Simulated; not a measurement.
# Ga2Hf4, r2SCAN: a self-consistent calculation at fixed positions

Program: an electronic-structure code (development build), plane waves with its own PAW datasets. The cell is disordered. It was generated, and needn't be a real material.

## Input

Lengths are in Å, energies in eV and positions fractional. Keys for the starting density, mixing and convergence are left out.

```yaml
crystal:
  lattice:
    - [5.849946, 0.007735, -0.632657]
    - [0.167757, 5.239791, 0.198128]
    - [0.613458, 0.401686, 4.056582]
  atoms:
    - { symbol: Ga, position: [0.357311, 0.41587, 0.913065] }
    - { symbol: Ga, position: [0.329811, 0.620557, 0.369629] }
    - { symbol: Hf, position: [0.56583, 0.180952, 0.473791] }
    - { symbol: Hf, position: [0.698494, 0.809275, 0.040087] }
    - { symbol: Hf, position: [0.182817, 0.886504, 0.821442] }
    - { symbol: Hf, position: [0.909122, 0.323987, 0.944714] }
kpoints:
  mp_grid: { grid: [3, 4, 5], shift: [0.0, 0.0, 0.0] }
magnetization:
  spin_polarized: false
scf:
  occupations: { method: fermi_dirac }
  lower_state_search: "off"
hamiltonian:
  pseudopotentials: { kind: paw }
  xc: r2scan
basis:
  ecutwfc: 500
```

## Result

- Free energy: -70509.4421 eV per cell, -11751.5737 eV per atom (its zero depends on the PAW datasets)
- Energy extrapolated to zero smearing: -70509.3484 eV per cell
- Valence electrons: 130
- k-points at the start of the run: 31
- Spin: not polarised

Electrons near each atom are the smooth valence density's integral over a sphere (radii in Å: Ga 1.40, Hf 1.40). The spheres may overlap, only waves up to 11 Å⁻¹ are summed, and the values aren't ionic charges.

| Atom | Electrons |
|---|---|
| Ga 1 | 12.68 |
| Ga 2 | 12.63 |
| Hf 3 | 24.21 |
| Hf 4 | 24.09 |
| Hf 5 | 24.15 |
| Hf 6 | 24.05 |

Long-wave Fourier components of the smooth valence density, as its integral over the cell times exp(-iG·r), in electrons:

| h k l | d, Å | Re | Im |
|---|---|---|---|
| 1 0 0 | 5.877 | -12.5 | 3.27 |
| 0 1 0 | 5.194 | 6.45 | -2.75 |
| 0 0 1 | 4.079 | 29.7 | 14.8 |
| 1 1 0 | 3.938 | 11.4 | 6.14 |
| 1 -1 0 | 3.847 | -15.6 | 4.25 |
| 0 1 1 | 3.448 | -1.60 | 22.5 |
| 1 0 1 | 3.413 | 42.8 | 28.0 |
| 1 0 -1 | 3.292 | 11.8 | -5.49 |
| 1 1 1 | 3.038 | 0.20 | -16.6 |
| 0 1 -1 | 3.012 | -8.28 | 6.14 |
| 2 0 0 | 2.939 | -13.1 | -3.67 |
| 1 -1 -1 | 2.913 | 0.81 | 24.2 |
| 1 -1 1 | 2.697 | 33.5 | 14.3 |
| 1 1 -1 | 2.664 | -23.5 | -39.7 |

This state isn't known to be the ground state.
